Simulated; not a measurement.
# Bi2Cl4Cu2Se2, a composed functional: a self-consistent calculation at fixed positions

Program: an electronic-structure code (development build), plane waves with its own PAW datasets. The cell is a known structure type with other elements put in, at an estimated volume. It was generated, and needn't be a real material.

## Input

Lengths are in Å, energies in eV and positions fractional. Keys for the starting density, mixing and convergence are left out.

```yaml
crystal:
  lattice:
    - [3.972112, 0.0, 0.0]
    - [1.986056, -6.398012, 0.0]
    - [0.0, 0.0, -8.60374]
  atoms:
    - { symbol: Bi, position: [0.2997, 0.4006, 0.75] }
    - { symbol: Bi, position: [0.7003, 0.5994, 0.25] }
    - { symbol: Cl, position: [0.35239, 0.29522, 0.43825] }
    - { symbol: Cl, position: [0.64761, 0.70478, 0.93825] }
    - { symbol: Cl, position: [0.64761, 0.70478, 0.56175] }
    - { symbol: Cl, position: [0.35239, 0.29522, 0.06175] }
    - { symbol: Cu, position: [0.0, 0.0, 0.5] }
    - { symbol: Cu, position: [0.0, 0.0, 0.0] }
    - { symbol: Se, position: [0.93727, 0.12546, 0.75] }
    - { symbol: Se, position: [0.06273, 0.87454, 0.25] }
kpoints:
  mp_grid: { grid: [3, 2, 1], shift: [0, 0, 0] }
magnetization:
  spin_polarized: false
scf:
  occupations: { method: fermi_dirac }
hamiltonian:
  pseudopotentials: { kind: paw }
  xc:
    exchange: pbe
    correlation: pbe
    exx: [{ coeff: 0.204, omega: 0.416 }, { coeff: 0.082 }]
basis:
  ecutwfc: 420
```

## Result

The hybrid ran on the mesh above. Its free energy and density were then corrected to a 5×3×2 mesh, by adding the change that a PBE run showed between the two meshes.

- Free energy: -53312.1634 eV per cell, -5331.2163 eV per atom (its zero depends on the PAW datasets)
- Valence electrons: 128
- k-points at the start of the run: 4
- Spin: not polarised

Electrons near each atom are the smooth valence density's integral over a sphere (radii in Å: Bi 1.40, Cl 1.28, Cu 1.40, Se 1.40). The spheres may overlap, only waves up to 11 Å⁻¹ are summed, and the values aren't ionic charges.

| Atom | Electrons |
|---|---|
| Bi 1 | 12.65 |
| Bi 2 | 12.65 |
| Cl 3 | 6.21 |
| Cl 4 | 6.21 |
| Cl 5 | 6.21 |
| Cl 6 | 6.21 |
| Cu 7 | 18.51 |
| Cu 8 | 18.51 |
| Se 9 | 15.25 |
| Se 10 | 15.25 |

Long-wave Fourier components of the smooth valence density, as the integral over the cell of the density times exp(-iG·r), in electrons:

| h k l | d, Å | Re | Im |
|---|---|---|---|
| 0 1 0 | 6.398 | 28.8 | 0.00 |
| 0 1 1 | 5.134 | 24.9 | 0.00 |
| 0 1 -1 | 5.134 | -24.9 | 0.00 |
| 0 0 2 | 4.302 | 0.53 | 0.00 |
| 1 0 0 | 3.793 | 37.9 | 0.00 |
| 1 1 0 | 3.793 | 37.9 | 0.00 |
| 0 1 2 | 3.570 | 25.8 | 0.00 |
| 0 1 -2 | 3.570 | 25.8 | 0.00 |
| 1 0 1 | 3.471 | 2.84 | 0.00 |
| 1 0 -1 | 3.471 | -2.84 | 0.00 |
| 1 1 1 | 3.471 | -2.84 | 0.00 |
| 1 1 -1 | 3.471 | 2.84 | 0.00 |
| 0 2 0 | 3.199 | 22.2 | 0.00 |
| 0 2 1 | 2.998 | 9.83 | 0.00 |

This state isn't known to be the ground state.
